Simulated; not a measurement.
# P8W4, PBE: a self-consistent calculation at fixed positions

Program: an electronic-structure code (development build), plane waves with its own PAW datasets. The cell is disordered. It was generated, and needn't be a real material.

## Input

Lengths are in Å, energies in eV and positions fractional. Keys for the starting density, mixing and convergence are left out.

```yaml
crystal:
  lattice:
    - [5.782998, 0.483628, 0.080306]
    - [0.484809, 6.308841, -0.607793]
    - [0.126799, 0.355857, 4.961451]
  atoms:
    - { symbol: P, position: [0.772132, 0.470679, 0.800733] }
    - { symbol: P, position: [0.954537, 0.228001, 0.222678] }
    - { symbol: P, position: [0.655198, 0.160729, 0.481101] }
    - { symbol: P, position: [0.548073, 0.2718, 0.044217] }
    - { symbol: P, position: [0.550865, 0.929158, 0.778077] }
    - { symbol: P, position: [0.953973, 0.750214, 0.66454] }
    - { symbol: P, position: [0.864731, 0.080377, 0.840757] }
    - { symbol: P, position: [0.139224, 0.903125, 0.308794] }
    - { symbol: W, position: [0.163113, 0.534473, 0.07426] }
    - { symbol: W, position: [0.72009, 0.799313, 0.224068] }
    - { symbol: W, position: [0.39344, 0.612659, 0.566003] }
    - { symbol: W, position: [0.220274, 0.21105, 0.623073] }
kpoints:
  mp_grid: { grid: [3, 3, 4], shift: [0.5, 0.5, 0.0] }
magnetization:
  spin_polarized: false
scf:
  occupations: { method: methfessel_paxton, width: 0.1252 }
  lower_state_search: "off"
hamiltonian:
  pseudopotentials: { kind: paw }
  xc: pbe
basis:
  ecutwfc: 420
```

## Result

- Free energy: -47575.9134 eV per cell, -3964.6594 eV per atom (its zero depends on the PAW datasets)
- Energy extrapolated to zero smearing: -47575.9139 eV per cell
- Valence electrons: 96
- k-points at the start of the run: 19
- Spin: not polarised

Electrons near each atom are the smooth valence density's integral over a sphere (radii in Å: P 1.39, W 1.40). The spheres may overlap, only waves up to 11 Å⁻¹ are summed, and the values aren't ionic charges.

| Atom | Electrons |
|---|---|
| P 1 | 4.91 |
| P 2 | 5.19 |
| P 3 | 5.35 |
| P 4 | 4.99 |
| P 5 | 5.20 |
| P 6 | 5.11 |
| P 7 | 5.65 |
| P 8 | 4.98 |
| W 9 | 12.38 |
| W 10 | 12.36 |
| W 11 | 12.41 |
| W 12 | 12.43 |

Long-wave Fourier components of the smooth valence density, as its integral over the cell times exp(-iG·r), in electrons:

| h k l | d, Å | Re | Im |
|---|---|---|---|
| 0 1 0 | 6.274 | -5.69 | 4.21 |
| 1 0 0 | 5.724 | 0.28 | -5.88 |
| 0 0 1 | 4.968 | -5.27 | 0.89 |
| 1 1 0 | 4.609 | -6.61 | 9.01 |
| 0 1 -1 | 3.953 | -14.0 | 1.38 |
| 1 -1 0 | 3.930 | 8.12 | 16.6 |
| 1 0 1 | 3.847 | 15.4 | 3.31 |
| 0 1 1 | 3.840 | 5.01 | 0.24 |
| 1 0 -1 | 3.664 | -0.31 | 10.6 |
| 1 1 1 | 3.409 | -0.05 | 11.7 |
| 1 1 -1 | 3.349 | -10.6 | 4.86 |
| 1 -1 1 | 3.164 | -6.23 | 0.83 |
| 0 2 0 | 3.137 | -6.57 | -9.38 |
| 1 -1 -1 | 3.006 | -12.2 | -1.21 |

This state isn't known to be the ground state.
